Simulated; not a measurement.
# F6PdCs, PBE with spin-orbit coupling: a self-consistent calculation at fixed positions

Program: an electronic-structure code (development build), plane waves with its own PAW datasets. The cell is a known structure type with other elements put in, at an estimated volume. It was generated, and needn't be a real material.

## Input

Lengths are in Å, energies in eV and positions fractional. Keys for the starting density, mixing and convergence are left out.

```yaml
crystal:
  lattice:
    - [3.877387, 2.238614, 2.679391]
    - [-3.877387, 2.238614, 2.679391]
    - [0.0, -4.477219, 2.679391]
  atoms:
    - { symbol: F, position: [0.1926, 0.9201, 0.2905] }
    - { symbol: F, position: [0.2905, 0.1926, 0.9201] }
    - { symbol: F, position: [0.9201, 0.2905, 0.1926] }
    - { symbol: F, position: [0.8074, 0.0799, 0.7095] }
    - { symbol: F, position: [0.7095, 0.8074, 0.0799] }
    - { symbol: F, position: [0.0799, 0.7095, 0.8074] }
    - { symbol: Pd, position: [0.0, 0.0, 0.0], spin: 1, spin_axis: [0.0, -0.85808, 0.51352] }
    - { symbol: Cs, position: [0.5, 0.5, 0.5] }
kpoints:
  mp_grid: { grid: [4, 4, 4], shift: [0.0, 0.0, 0.0] }
magnetization:
  noncollinear: true
  spin_orbit: true
scf:
  occupations: { method: cold, width: 0.0771 }
hamiltonian:
  pseudopotentials: { kind: paw_fr }
  xc: pbe
basis:
  ecutwfc: 420
```

## Result

- Free energy: -17496.5557 eV per cell, -2187.0695 eV per atom (its zero depends on the PAW datasets)
- Energy extrapolated to zero smearing: -17496.5605 eV per cell
- Valence electrons: 69
- k-points at the start of the run: 36
- Spin: spinor wavefunctions
- Total spin moment of the cell: about (0.0, 0.0, 0.5) μB

Electrons near each atom are the smooth valence density's integral over a sphere (radii in Å: F 0.96, Pd 1.40, Cs 1.40). The spheres may overlap, only waves up to 11 Å⁻¹ are summed, and the values aren't ionic charges. The spin moments are the program's own, under a smooth weight round each atom that overlaps its neighbours', so an atom can show some of a neighbour's spin and they needn't add up to the total.

| Atom | Electrons | Spin moment (x, y, z), μB |
|---|---|---|
| F 1 | 6.68 | 0.03, -0.03, 0.06 |
| F 2 | 6.68 | 0.01, 0.03, 0.06 |
| F 3 | 6.68 | -0.04, -0.01, 0.06 |
| F 4 | 6.68 | 0.03, -0.03, 0.06 |
| F 5 | 6.68 | 0.01, 0.03, 0.06 |
| F 6 | 6.68 | -0.04, -0.01, 0.06 |
| Pd 7 | 18.87 | 0.00, -0.01, 0.21 |
| Cs 8 | 6.69 | 0.00, 0.00, 0.00 |

Long-wave Fourier components of the smooth valence density, as its integral over the cell times exp(-iG·r), in electrons:

| h k l | d, Å | Re | Im |
|---|---|---|---|
| 0 1 0 | 5.154 | 21.6 | 0.00 |
| 1 0 0 | 5.154 | 21.6 | 0.00 |
| 0 0 1 | 5.154 | 21.6 | 0.00 |
| 0 1 -1 | 3.877 | 17.5 | 0.00 |
| 1 0 -1 | 3.877 | 17.5 | 0.00 |
| 1 -1 0 | 3.877 | 17.5 | 0.00 |
| 1 1 0 | 3.449 | 16.3 | 0.00 |
| 0 1 1 | 3.449 | 16.3 | 0.00 |
| 1 0 1 | 3.449 | 16.3 | 0.00 |
| 1 1 -1 | 3.098 | 13.8 | 0.00 |
| 1 -1 1 | 3.098 | 13.8 | 0.00 |
| 1 -1 -1 | 3.098 | 13.8 | 0.00 |
| 1 1 1 | 2.679 | -17.1 | 0.00 |
| 0 2 0 | 2.577 | 1.15 | 0.00 |

This state isn't known to be the ground state.
